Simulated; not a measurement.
# Fe2Cr4O8, PBE +U: a self-consistent calculation at fixed positions

Program: an electronic-structure code (development build), plane waves with its own PAW datasets. The cell is a known structure type with other elements put in, at an estimated volume. It was generated, and needn't be a real material.

## Input

Lengths are in Å, energies in eV and positions fractional. Keys for the starting density, mixing and convergence are left out.

```yaml
crystal:
  lattice:
    - [0.0, 4.14799312, 4.14799312]
    - [4.14799312, 0.0, 4.14799312]
    - [4.14799312, 4.14799312, 0.0]
  atoms:
    - { symbol: Fe, position: [0.0, 0.0, 0.0] }
    - { symbol: Fe, position: [0.25, 0.25, 0.25] }
    - { symbol: Cr, position: [0.625, 0.625, 0.625] }
    - { symbol: Cr, position: [0.125, 0.625, 0.625] }
    - { symbol: Cr, position: [0.625, 0.625, 0.125] }
    - { symbol: Cr, position: [0.625, 0.125, 0.625] }
    - { symbol: O, position: [0.389, 0.389, 0.389] }
    - { symbol: O, position: [0.417, 0.861, 0.861] }
    - { symbol: O, position: [0.389, 0.389, 0.833] }
    - { symbol: O, position: [0.861, 0.417, 0.861] }
    - { symbol: O, position: [0.833, 0.389, 0.389] }
    - { symbol: O, position: [0.861, 0.861, 0.861] }
    - { symbol: O, position: [0.389, 0.833, 0.389] }
    - { symbol: O, position: [0.861, 0.861, 0.417] }
kpoints:
  mp_grid: { grid: [4, 4, 4], shift: [0.0, 0.0, 0.0] }
magnetization:
  spin_polarized: true
scf:
  occupations: { method: fermi_dirac }
hamiltonian:
  pseudopotentials: { kind: paw }
  xc: pbe
  hubbard:
    projectors: all-electron-ortho-atomic
    sites:
      - { species: Cr, l: d, u: 2.13, j: 0.78 }
      - { species: Fe, l: d, u: 3.61, j: 0.58 }
basis:
  ecutwfc: 420
```

## Result

- Free energy: -27011.4073 eV per cell, -1929.3862 eV per atom (its zero depends on the PAW datasets)
- Energy extrapolated to zero smearing: -27011.4073 eV per cell
- Valence electrons: 136
- k-points at the start of the run: 36 (the crystal's symmetry wasn't imposed)
- Spin: collinear
- Total spin moment of the cell: about 4.0 μB

Electrons near each atom are the smooth valence density's integral over a sphere (radii in Å: Fe 1.40, Cr 1.40, O 0.95). The spheres may overlap, only waves up to 11 Å⁻¹ are summed, and the values aren't ionic charges. The spin moments are the program's own, from other spheres that don't overlap.

| Atom | Electrons | Spin moment, μB |
|---|---|---|
| Fe 1 | 15.63 | -3.21 |
| Fe 2 | 15.63 | -3.21 |
| Cr 3 | 14.34 | 2.31 |
| Cr 4 | 14.34 | 2.31 |
| Cr 5 | 14.34 | 2.31 |
| Cr 6 | 14.34 | 2.31 |
| O 7 | 5.81 | 0.00 |
| O 8 | 5.81 | 0.00 |
| O 9 | 5.81 | 0.00 |
| O 10 | 5.81 | 0.00 |
| O 11 | 5.81 | 0.00 |
| O 12 | 5.81 | 0.00 |
| O 13 | 5.81 | 0.00 |
| O 14 | 5.81 | 0.00 |

Long-wave Fourier components of the smooth valence density, as its integral over the cell times exp(-iG·r), in electrons:

| h k l | d, Å | Re | Im |
|---|---|---|---|
| 0 0 1 | 4.790 | -6.77 | 6.77 |
| 0 1 0 | 4.790 | -6.77 | 6.77 |
| 1 0 0 | 4.790 | -6.77 | 6.77 |
| 1 1 1 | 4.790 | -6.77 | -6.77 |
| 0 1 -1 | 2.933 | 23.3 | 0.00 |
| 1 0 -1 | 2.933 | 23.5 | 0.00 |
| 1 1 2 | 2.933 | 23.5 | 0.00 |
| 1 2 1 | 2.933 | 23.5 | 0.00 |
| 1 -1 0 | 2.933 | 23.5 | 0.00 |
| 2 1 1 | 2.933 | 23.3 | 0.00 |
| 0 1 2 | 2.501 | 20.8 | 20.8 |
| 0 2 1 | 2.501 | 20.8 | 20.8 |
| 1 0 2 | 2.501 | 20.7 | 20.7 |
| 1 1 -1 | 2.501 | 20.7 | -20.7 |

This state isn't known to be the ground state.
